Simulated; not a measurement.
# Ru2Sr4H12, a composed functional: a self-consistent calculation at fixed positions

Program: an electronic-structure code (development build), plane waves with its own PAW datasets. The cell is strained, with displaced atoms. It was generated, and needn't be a real material.

## Input

Lengths are in Å, energies in eV and positions fractional. Keys for the starting density, mixing and convergence are left out.

```yaml
crystal:
  lattice:
    - [-3.953793, 7.642891, 3.893875]
    - [3.811951, 0.019922, 3.712188]
    - [3.748875, 3.677487, 0.082999]
  atoms:
    - { symbol: Ru, position: [0.977075, 0.994547, 0.0018] }
    - { symbol: Ru, position: [0.493905, 0.539107, 0.016419] }
    - { symbol: Sr, position: [0.134702, 0.415723, 0.192155] }
    - { symbol: Sr, position: [0.604357, 0.894729, 0.23975] }
    - { symbol: Sr, position: [0.347447, 0.156183, 0.751699] }
    - { symbol: Sr, position: [0.854756, 0.638433, 0.779122] }
    - { symbol: H, position: [0.387876, 0.634942, 0.235192] }
    - { symbol: H, position: [0.883877, 0.134728, 0.220373] }
    - { symbol: H, position: [0.099017, 0.885569, 0.267113] }
    - { symbol: H, position: [0.624811, 0.373275, 0.231926] }
    - { symbol: H, position: [0.119292, 0.863561, 0.828019] }
    - { symbol: H, position: [0.591528, 0.359112, 0.824621] }
    - { symbol: H, position: [0.363717, 0.642983, 0.795035] }
    - { symbol: H, position: [0.903719, 0.118321, 0.70819] }
    - { symbol: H, position: [0.135992, 0.338943, 0.743771] }
    - { symbol: H, position: [0.596055, 0.820363, 0.843744] }
    - { symbol: H, position: [0.395194, 0.141851, 0.252263] }
    - { symbol: H, position: [0.868793, 0.640696, 0.227949] }
kpoints:
  mp_grid: { grid: [2, 4, 4], shift: [0.5, 0.5, 0.0] }
magnetization:
  spin_polarized: false
scf:
  occupations: { method: gaussian, width: 0.0121 }
  lower_state_search: "off"
hamiltonian:
  pseudopotentials: { kind: paw }
  xc: { exchange: r2scan, correlation: pbesol }
basis:
  ecutwfc: 500
```

## Result

- Free energy: -26248.7451 eV per cell, -1458.2636 eV per atom (its zero depends on the PAW datasets)
- Energy extrapolated to zero smearing: -26248.7451 eV per cell
- Valence electrons: 84
- k-points at the start of the run: 16
- Spin: not polarised

Electrons near each atom are the smooth valence density's integral over a sphere (radii in Å: Ru 1.40, Sr 1.40, H 0.66). The spheres may overlap, only waves up to 11 Å⁻¹ are summed, and the values aren't ionic charges.

| Atom | Electrons |
|---|---|
| Ru 1 | 15.47 |
| Ru 2 | 15.80 |
| Sr 3 | 8.07 |
| Sr 4 | 8.09 |
| Sr 5 | 8.07 |
| Sr 6 | 8.06 |
| H 7 | 0.77 |
| H 8 | 0.70 |
| H 9 | 0.66 |
| H 10 | 0.68 |
| H 11 | 0.72 |
| H 12 | 0.69 |
| H 13 | 0.70 |
| H 14 | 0.72 |
| H 15 | 0.68 |
| H 16 | 0.89 |
| H 17 | 0.68 |
| H 18 | 0.70 |

Long-wave Fourier components of the smooth valence density, as its integral over the cell times exp(-iG·r), in electrons:

| h k l | d, Å | Re | Im |
|---|---|---|---|
| 1 0 0 | 8.922 | -1.10 | -0.10 |
| 0 1 1 | 4.555 | -0.50 | 4.87 |
| 2 0 0 | 4.461 | 23.3 | 4.32 |
| 0 1 0 | 4.449 | -0.61 | 3.94 |
| 1 0 1 | 4.418 | 1.41 | 3.54 |
| 1 1 1 | 4.352 | 23.4 | -1.81 |
| 1 -1 0 | 4.317 | 26.0 | 5.05 |
| 0 0 1 | 4.223 | 30.1 | -1.47 |
| 1 -1 -1 | 3.814 | 3.07 | 0.97 |
| 2 0 1 | 3.740 | 3.38 | -3.43 |
| 1 1 0 | 3.713 | 3.07 | 1.06 |
| 2 -1 0 | 3.494 | 1.77 | -2.24 |
| 2 1 1 | 3.482 | 0.04 | 4.44 |
| 1 0 -1 | 3.409 | 0.40 | -1.28 |

This state isn't known to be the ground state.
